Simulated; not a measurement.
# Al10Mo2, PBE: a self-consistent calculation at fixed positions

Program: an electronic-structure code (development build), plane waves with its own PAW datasets. The cell is a slab in vacuum. It was generated, and needn't be a real material.

## Input

Lengths are in Å, energies in eV and positions fractional. Keys for the starting density, mixing and convergence are left out.

```yaml
crystal:
  lattice:
    - [9.91691, 0.0, 0.0]
    - [1.103758, -4.739108, 0.0]
    - [0.0, 0.0, 16.026109]
  atoms:
    - { symbol: Al, position: [0.920137, 0.38121, 0.209153] }
    - { symbol: Al, position: [0.297718, 0.850413, 0.07482] }
    - { symbol: Al, position: [0.854277, 0.85591, 0.135111] }
    - { symbol: Al, position: [0.409115, 0.265948, 0.152513] }
    - { symbol: Al, position: [0.800378, 0.465133, 0.055068] }
    - { symbol: Al, position: [0.24127, 0.372785, 0.011767] }
    - { symbol: Al, position: [0.065799, 0.13446, 0.069353] }
    - { symbol: Al, position: [0.651897, 0.264928, 0.177938] }
    - { symbol: Mo, position: [0.579906, 0.869671, 0.10945] }
    - { symbol: Mo, position: [0.11288, 0.614964, 0.134068] }
    - { symbol: Al, position: [0.186687, 0.039892, 0.216277] }
    - { symbol: Al, position: [0.518277, 0.390235, 0.028413] }
kpoints:
  mp_grid: { grid: [2, 4, 1], shift: [0.0, 0.5, 0.0] }
magnetization:
  spin_polarized: false
scf:
  occupations: { method: fermi_dirac }
  lower_state_search: "off"
hamiltonian:
  pseudopotentials: { kind: paw }
  xc: pbe
basis:
  ecutwfc: 420
```

## Result

- Free energy: -15278.5593 eV per cell, -1273.2133 eV per atom (its zero depends on the PAW datasets)
- Energy extrapolated to zero smearing: -15278.4380 eV per cell
- Valence electrons: 58
- k-points at the start of the run: 4
- Spin: not polarised

Electrons near each atom are the smooth valence density's integral over a sphere (radii in Å: Al 1.40, Mo 1.40). The spheres may overlap, only waves up to 11 Å⁻¹ are summed, and the values aren't ionic charges.

| Atom | Electrons |
|---|---|
| Al 1 | 2.01 |
| Al 2 | 2.33 |
| Al 3 | 2.29 |
| Al 4 | 2.39 |
| Al 5 | 2.04 |
| Al 6 | 2.21 |
| Al 7 | 2.36 |
| Al 8 | 2.26 |
| Mo 9 | 12.66 |
| Mo 10 | 12.76 |
| Al 11 | 1.98 |
| Al 12 | 2.08 |

Long-wave Fourier components of the smooth valence density, as its integral over the cell times exp(-iG·r), in electrons:

| h k l | d, Å | Re | Im |
|---|---|---|---|
| 0 0 1 | 16.026 | 39.1 | -35.6 |
| 1 0 0 | 9.658 | -0.44 | -3.94 |
| 1 0 1 | 8.272 | -4.51 | -4.24 |
| 1 0 -1 | 8.272 | -0.39 | -0.79 |
| 0 0 2 | 8.013 | 3.60 | -40.5 |
| 1 0 2 | 6.167 | -6.41 | 0.69 |
| 1 0 -2 | 6.167 | -2.89 | -0.67 |
| 0 0 3 | 5.342 | -17.3 | -21.8 |
| 2 0 0 | 4.829 | 5.55 | -18.4 |
| 0 1 0 | 4.739 | -1.33 | 9.73 |
| 1 1 0 | 4.697 | -10.5 | 5.83 |
| 1 0 3 | 4.675 | -2.70 | 5.25 |
| 1 0 -3 | 4.675 | -3.11 | -2.92 |
| 2 0 1 | 4.624 | -8.55 | -16.9 |

This state isn't known to be the ground state.
